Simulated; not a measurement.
# Ba2Mg2F8, a composed functional: a self-consistent calculation at fixed positions

Program: an electronic-structure code (development build), plane waves with its own PAW datasets. The cell is a slab in vacuum. It was generated, and needn't be a real material.

## Input

Lengths are in Å, energies in eV and positions fractional. Keys for the starting density, mixing and convergence are left out.

```yaml
crystal:
  lattice:
    - [4.078596, 0.0, 0.0]
    - [-0.22434, -5.85672, 0.0]
    - [0.0, 0.0, 22.48007927]
  atoms:
    - { symbol: Ba, position: [0.30123, 0.470766, 0.596204] }
    - { symbol: Ba, position: [0.240079, 0.972263, 0.40490814] }
    - { symbol: Mg, position: [0.794874, 0.028005, 0.55297212] }
    - { symbol: Mg, position: [0.766213, 0.497029, 0.4477524] }
    - { symbol: F, position: [0.800841, 0.209131, 0.62188746] }
    - { symbol: F, position: [0.78204, 0.686397, 0.37811255] }
    - { symbol: F, position: [0.822778, 0.743382, 0.60273249] }
    - { symbol: F, position: [0.755156, 0.234477, 0.39942967] }
    - { symbol: F, position: [0.771196, 0.335543, 0.51644548] }
    - { symbol: F, position: [0.793534, 0.819489, 0.48436566] }
    - { symbol: F, position: [0.280784, 0.023043, 0.55009507] }
    - { symbol: F, position: [0.270679, 0.504897, 0.45157359] }
kpoints:
  mp_grid: { grid: [5, 3, 1], shift: [0.0, 0.5, 0.0] }
magnetization:
  spin_polarized: false
scf:
  occupations: { method: fermi_dirac, width: 0.1026 }
  lower_state_search: "off"
hamiltonian:
  pseudopotentials: { kind: paw }
  xc: { exchange: r2scan, correlation: pbesol }
efield:
  axis: 3
  dipole_correction: true
basis:
  ecutwfc: 500
```

## Result

- Free energy: -22319.7957 eV per cell, -1859.9830 eV per atom (its zero depends on the PAW datasets)
- Energy extrapolated to zero smearing: -22319.7957 eV per cell
- Valence electrons: 96
- k-points at the start of the run: 8
- Spin: not polarised

Electrons near each atom are the smooth valence density's integral over a sphere (radii in Å: Ba 1.40, Mg 1.40, F 0.96). The spheres may overlap, only waves up to 11 Å⁻¹ are summed, and the values aren't ionic charges.

| Atom | Electrons |
|---|---|
| Ba 1 | 7.34 |
| Ba 2 | 7.34 |
| Mg 3 | 9.98 |
| Mg 4 | 10.33 |
| F 5 | 6.80 |
| F 6 | 6.79 |
| F 7 | 6.78 |
| F 8 | 6.81 |
| F 9 | 6.84 |
| F 10 | 6.80 |
| F 11 | 6.78 |
| F 12 | 6.78 |

Long-wave Fourier components of the smooth valence density, as its integral over the cell times exp(-iG·r), in electrons:

| h k l | d, Å | Re | Im |
|---|---|---|---|
| 0 0 1 | 22.480 | -83.3 | 0.28 |
| 0 0 2 | 11.240 | 51.2 | -0.36 |
| 0 0 3 | 7.493 | -13.8 | 0.16 |
| 0 1 0 | 5.857 | -1.36 | -2.43 |
| 0 1 1 | 5.668 | 5.40 | 6.18 |
| 0 1 -1 | 5.668 | -3.08 | -1.68 |
| 0 0 4 | 5.620 | -14.0 | 0.20 |
| 0 1 2 | 5.194 | -6.60 | -9.98 |
| 0 1 -2 | 5.194 | 5.22 | 6.49 |
| 0 1 3 | 4.614 | 4.76 | 13.9 |
| 0 1 -3 | 4.614 | -4.16 | -11.9 |
| 0 0 5 | 4.496 | 24.4 | -0.52 |
| 1 0 0 | 4.076 | 8.46 | 29.4 |
| 0 1 4 | 4.055 | -2.08 | -17.5 |

This state isn't known to be the ground state.
